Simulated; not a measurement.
# Ce2Ge2Cd2S8, LDA: a self-consistent calculation at fixed positions

Program: an electronic-structure code (development build), plane waves with its own PAW datasets. The cell is a known structure type with other elements put in, at an estimated volume. It was generated, and needn't be a real material.

## Input

Lengths are in Å, energies in eV and positions fractional. Keys for the starting density, mixing and convergence are left out.

```yaml
crystal:
  lattice:
    - [-10.36864515, 0.0, 0.0]
    - [0.0, -5.13870219, 3.24762642]
    - [0.0, 5.13870219, 3.24762642]
  atoms:
    - { symbol: Ce, position: [0.0, 0.0, 0.0] }
    - { symbol: Ce, position: [0.5, 0.0, 0.0] }
    - { symbol: Ge, position: [0.75, 0.72854, 0.29418] }
    - { symbol: Ge, position: [0.25, 0.29418, 0.72854] }
    - { symbol: Cd, position: [0.75, 0.38368, 0.72398] }
    - { symbol: Cd, position: [0.25, 0.72398, 0.38368] }
    - { symbol: S, position: [0.92186, 0.52966, 0.07354] }
    - { symbol: S, position: [0.07814, 0.07354, 0.52966] }
    - { symbol: S, position: [0.57814, 0.52966, 0.07354] }
    - { symbol: S, position: [0.42186, 0.07354, 0.52966] }
    - { symbol: S, position: [0.75, 0.09744, 0.28736] }
    - { symbol: S, position: [0.25, 0.28736, 0.09744] }
    - { symbol: S, position: [0.75, 0.80899, 0.68521] }
    - { symbol: S, position: [0.25, 0.68521, 0.80899] }
kpoints:
  mp_grid: { grid: [2, 4, 4], shift: [0.5, 0.5, 0.5] }
magnetization:
  spin_polarized: false
scf:
  occupations: { method: fermi_dirac }
  lower_state_search: "off"
hamiltonian:
  pseudopotentials: { kind: paw }
  xc: lda
basis:
  ecutwfc: 420
```

## Result

- Free energy: -44429.8862 eV per cell, -3173.5633 eV per atom (its zero depends on the PAW datasets)
- Energy extrapolated to zero smearing: -44429.4841 eV per cell
- Valence electrons: 140
- k-points at the start of the run: 6
- Spin: not polarised

Electrons near each atom are the smooth valence density's integral over a sphere (radii in Å: Ce 1.40, Ge 1.40, Cd 1.40, S 1.32). The spheres may overlap, only waves up to 11 Å⁻¹ are summed, and the values aren't ionic charges.

| Atom | Electrons |
|---|---|
| Ce 1 | 9.21 |
| Ce 2 | 9.21 |
| Ge 3 | 13.39 |
| Ge 4 | 13.39 |
| Cd 5 | 18.74 |
| Cd 6 | 18.74 |
| S 7 | 5.30 |
| S 8 | 5.30 |
| S 9 | 5.30 |
| S 10 | 5.30 |
| S 11 | 5.37 |
| S 12 | 5.37 |
| S 13 | 5.34 |
| S 14 | 5.34 |

Long-wave Fourier components of the smooth valence density, as its integral over the cell times exp(-iG·r), in electrons:

| h k l | d, Å | Re | Im |
|---|---|---|---|
| 0 0 1 | 5.491 | -1.79 | 4.88 |
| 0 1 0 | 5.491 | -1.79 | 4.88 |
| 2 0 0 | 5.184 | -49.9 | 0.00 |
| 0 1 -1 | 5.139 | -31.6 | 0.00 |
| 1 0 1 | 4.852 | -0.48 | 8.00 |
| 1 0 -1 | 4.852 | 0.48 | 8.00 |
| 1 1 0 | 4.852 | 0.48 | -8.00 |
| 1 -1 0 | 4.852 | -0.48 | -8.00 |
| 1 1 -1 | 4.604 | -18.4 | 0.00 |
| 1 -1 1 | 4.604 | 18.4 | 0.00 |
| 2 0 1 | 3.769 | 28.4 | -7.35 |
| 2 0 -1 | 3.769 | 28.4 | 7.35 |
| 2 1 0 | 3.769 | 28.4 | -7.35 |
| 2 -1 0 | 3.769 | 28.4 | 7.35 |

This state isn't known to be the ground state.
